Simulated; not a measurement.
# Ba2Cu3Br2O4, r2SCAN: a self-consistent calculation at fixed positions

Program: an electronic-structure code (development build), plane waves with its own PAW datasets. The cell is strained, with displaced atoms. It was generated, and needn't be a real material.

## Input

Lengths are in Å, energies in eV and positions fractional. Keys for the starting density, mixing and convergence are left out.

```yaml
crystal:
  lattice:
    - [-0.017603, 5.701064, -0.034011]
    - [5.608107, -0.017603, 0.001182]
    - [2.793699, 2.886421, -7.278888]
  atoms:
    - { symbol: Ba, position: [0.367143, 0.366878, 0.256391] }
    - { symbol: Ba, position: [0.637346, 0.622305, 0.740727] }
    - { symbol: Cu, position: [0.506323, 0.003054, 0.998627] }
    - { symbol: Cu, position: [0.015047, 0.49997, 0.002192] }
    - { symbol: Cu, position: [0.011033, 0.016809, 0.993244] }
    - { symbol: Br, position: [0.737234, 0.252945, 0.512605] }
    - { symbol: Br, position: [0.245668, 0.74715, 0.516745] }
    - { symbol: O, position: [0.258306, 0.237145, 0.004363] }
    - { symbol: O, position: [0.242539, 0.72967, 0.004291] }
    - { symbol: O, position: [0.750211, 0.759179, 0.004378] }
    - { symbol: O, position: [0.767867, 0.252904, 0.00929] }
kpoints:
  mp_grid: { grid: [4, 4, 3], shift: [0.5, 0.5, 0.0] }
magnetization:
  spin_polarized: false
scf:
  occupations: { method: fermi_dirac }
  lower_state_search: "off"
hamiltonian:
  pseudopotentials: { kind: paw }
  xc: r2scan
basis:
  ecutwfc: 500
```

## Result

- Free energy: -39689.8442 eV per cell, -3608.1677 eV per atom (its zero depends on the PAW datasets)
- Energy extrapolated to zero smearing: -39689.7784 eV per cell
- Valence electrons: 115
- k-points at the start of the run: 24
- Spin: not polarised

Electrons near each atom are the smooth valence density's integral over a sphere (radii in Å: Ba 1.40, Cu 1.40, Br 1.40, O 0.95). The spheres may overlap, only waves up to 11 Å⁻¹ are summed, and the values aren't ionic charges.

| Atom | Electrons |
|---|---|
| Ba 1 | 7.35 |
| Ba 2 | 7.36 |
| Cu 3 | 18.73 |
| Cu 4 | 19.01 |
| Cu 5 | 18.83 |
| Br 6 | 6.15 |
| Br 7 | 6.15 |
| O 8 | 5.69 |
| O 9 | 5.67 |
| O 10 | 5.63 |
| O 11 | 5.67 |

Long-wave Fourier components of the smooth valence density, as its integral over the cell times exp(-iG·r), in electrons:

| h k l | d, Å | Re | Im |
|---|---|---|---|
| 0 0 1 | 7.262 | 64.0 | 0.98 |
| 1 0 1 | 5.329 | 8.58 | -1.80 |
| 1 0 0 | 5.285 | 8.46 | -2.02 |
| 0 1 0 | 5.232 | 7.52 | -2.44 |
| 0 1 1 | 5.231 | 7.81 | -1.42 |
| 1 -1 0 | 4.010 | -14.4 | 1.96 |
| 1 1 1 | 3.985 | -14.6 | 1.31 |
| 1 0 2 | 3.712 | 22.9 | -1.37 |
| 1 0 -1 | 3.668 | 23.2 | -2.38 |
| 0 1 -1 | 3.665 | 22.8 | -2.76 |
| 0 1 2 | 3.664 | 22.4 | 0.42 |
| 0 0 2 | 3.631 | 64.9 | -1.86 |
| 1 -1 1 | 3.524 | -7.87 | 3.42 |
| 1 1 2 | 3.506 | -8.23 | 0.22 |

This state isn't known to be the ground state.
